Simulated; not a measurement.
# Ti3Ag, HSE06: a self-consistent calculation at fixed positions

Program: an electronic-structure code (development build), plane waves with its own PAW datasets. The cell matches entry 1509562 of the Crystallography Open Database, at 0.995 times its volume per atom.

## Input

Lengths are in Å, energies in eV and positions fractional. Keys for the starting density, mixing and convergence are left out.

```yaml
crystal:
  lattice:
    - [4.180323, 0.0, 0.0]
    - [0.0, 4.180323, 0.0]
    - [0.0, 0.0, 3.943701]
  atoms:
    - { symbol: Ti, position: [0.0, 0.5, 0.5] }
    - { symbol: Ti, position: [0.5, 0.0, 0.5] }
    - { symbol: Ag, position: [0.0, 0.0, 0.0] }
    - { symbol: Ti, position: [0.5, 0.5, 0.0] }
kpoints:
  mp_grid: { grid: [3, 3, 3], shift: [0, 0, 0] }
magnetization:
  spin_polarized: false
scf:
  occupations: { method: methfessel_paxton, width: 0.0434 }
hamiltonian:
  pseudopotentials: { kind: paw }
  xc: hse06
basis:
  ecutwfc: 420
```

## Result

The hybrid ran on the mesh above. Its free energy and density were then corrected to a 4×4×5 mesh, by adding the change that a PBE run showed between the two meshes.

- Free energy: -15089.9612 eV per cell, -3772.4903 eV per atom (its zero depends on the PAW datasets)
- Valence electrons: 55
- k-points at the start of the run: 6
- Spin: not polarised

Electrons near each atom are the smooth valence density's integral over a sphere (radii in Å: Ti 1.40, Ag 1.40). The spheres may overlap, only waves up to 11 Å⁻¹ are summed, and the values aren't ionic charges.

| Atom | Electrons |
|---|---|
| Ti 1 | 10.80 |
| Ti 2 | 10.80 |
| Ag 3 | 18.38 |
| Ti 4 | 10.83 |

Long-wave Fourier components of the smooth valence density, as its integral over the cell times exp(-iG·r), in electrons:

| h k l | d, Å | Re | Im |
|---|---|---|---|
| 0 1 0 | 4.180 | 6.22 | 0.00 |
| 1 0 0 | 4.180 | 6.22 | 0.00 |
| 0 0 1 | 3.944 | 6.06 | 0.00 |
| 1 1 0 | 2.956 | 5.49 | 0.00 |
| 1 -1 0 | 2.956 | 5.49 | 0.00 |
| 0 1 1 | 2.869 | 5.32 | 0.00 |
| 0 1 -1 | 2.869 | 5.32 | 0.00 |
| 1 0 1 | 2.869 | 5.32 | 0.00 |
| 1 0 -1 | 2.869 | 5.32 | 0.00 |
| 1 1 1 | 2.365 | 27.4 | 0.00 |
| 1 1 -1 | 2.365 | 27.4 | 0.00 |
| 1 -1 1 | 2.365 | 27.4 | 0.00 |
| 1 -1 -1 | 2.365 | 27.4 | 0.00 |
| 0 2 0 | 2.090 | 23.8 | 0.00 |

This state isn't known to be the ground state.
